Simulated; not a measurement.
# La2S2I2, RPBE: a self-consistent calculation at fixed positions

Program: an electronic-structure code (development build), plane waves with its own PAW datasets. The cell is disordered. It was generated, and needn't be a real material.

## Input

Lengths are in Å, energies in eV and positions fractional. Keys for the starting density, mixing and convergence are left out.

```yaml
crystal:
  lattice:
    - [5.008969, -0.786736, 0.64356]
    - [0.635948, 5.994315, 0.345709]
    - [-0.447686, -0.390346, 5.990743]
  atoms:
    - { symbol: La, position: [0.345574, 0.883102, 0.019845] }
    - { symbol: La, position: [0.841277, 0.481042, 0.808398] }
    - { symbol: S, position: [0.340695, 0.225434, 0.632824] }
    - { symbol: S, position: [0.882761, 0.990411, 0.76114] }
    - { symbol: I, position: [0.538594, 0.82407, 0.495965] }
    - { symbol: I, position: [0.940199, 0.169331, 0.349768] }
kpoints:
  mp_grid: { grid: [4, 3, 3], shift: [0.0, 0.5, 0.5] }
magnetization:
  spin_polarized: false
scf:
  occupations: { method: fermi_dirac }
  lower_state_search: "off"
hamiltonian:
  pseudopotentials: { kind: paw }
  xc: rpbe
basis:
  ecutwfc: 420
```

## Result

- Free energy: -29376.7551 eV per cell, -4896.1259 eV per atom (its zero depends on the PAW datasets)
- Energy extrapolated to zero smearing: -29376.6995 eV per cell
- Valence electrons: 68
- k-points at the start of the run: 19
- Spin: not polarised

Electrons near each atom are the smooth valence density's integral over a sphere (radii in Å: La 1.40, S 1.32, I 1.40). The spheres may overlap, only waves up to 11 Å⁻¹ are summed, and the values aren't ionic charges.

| Atom | Electrons |
|---|---|
| La 1 | 8.19 |
| La 2 | 8.16 |
| S 3 | 5.28 |
| S 4 | 5.42 |
| I 5 | 15.24 |
| I 6 | 15.16 |

Long-wave Fourier components of the smooth valence density, as its integral over the cell times exp(-iG·r), in electrons:

| h k l | d, Å | Re | Im |
|---|---|---|---|
| 0 1 0 | 6.032 | 17.4 | 0.06 |
| 0 0 1 | 6.008 | -15.3 | 3.02 |
| 1 0 0 | 5.097 | 0.14 | 7.69 |
| 0 1 -1 | 4.284 | -2.03 | 8.77 |
| 0 1 1 | 4.230 | -11.7 | -5.41 |
| 1 0 1 | 4.011 | 3.24 | -10.7 |
| 1 -1 0 | 3.975 | -4.54 | 18.4 |
| 1 1 0 | 3.816 | -0.96 | -23.2 |
| 1 0 -1 | 3.773 | 6.12 | -1.70 |
| 1 -1 1 | 3.405 | 6.71 | -17.3 |
| 1 1 1 | 3.278 | -1.78 | -2.87 |
| 1 -1 -1 | 3.232 | -16.8 | -18.3 |
| 1 1 -1 | 3.167 | 9.34 | 14.0 |
| 0 2 0 | 3.016 | -7.16 | 4.33 |

This state isn't known to be the ground state.
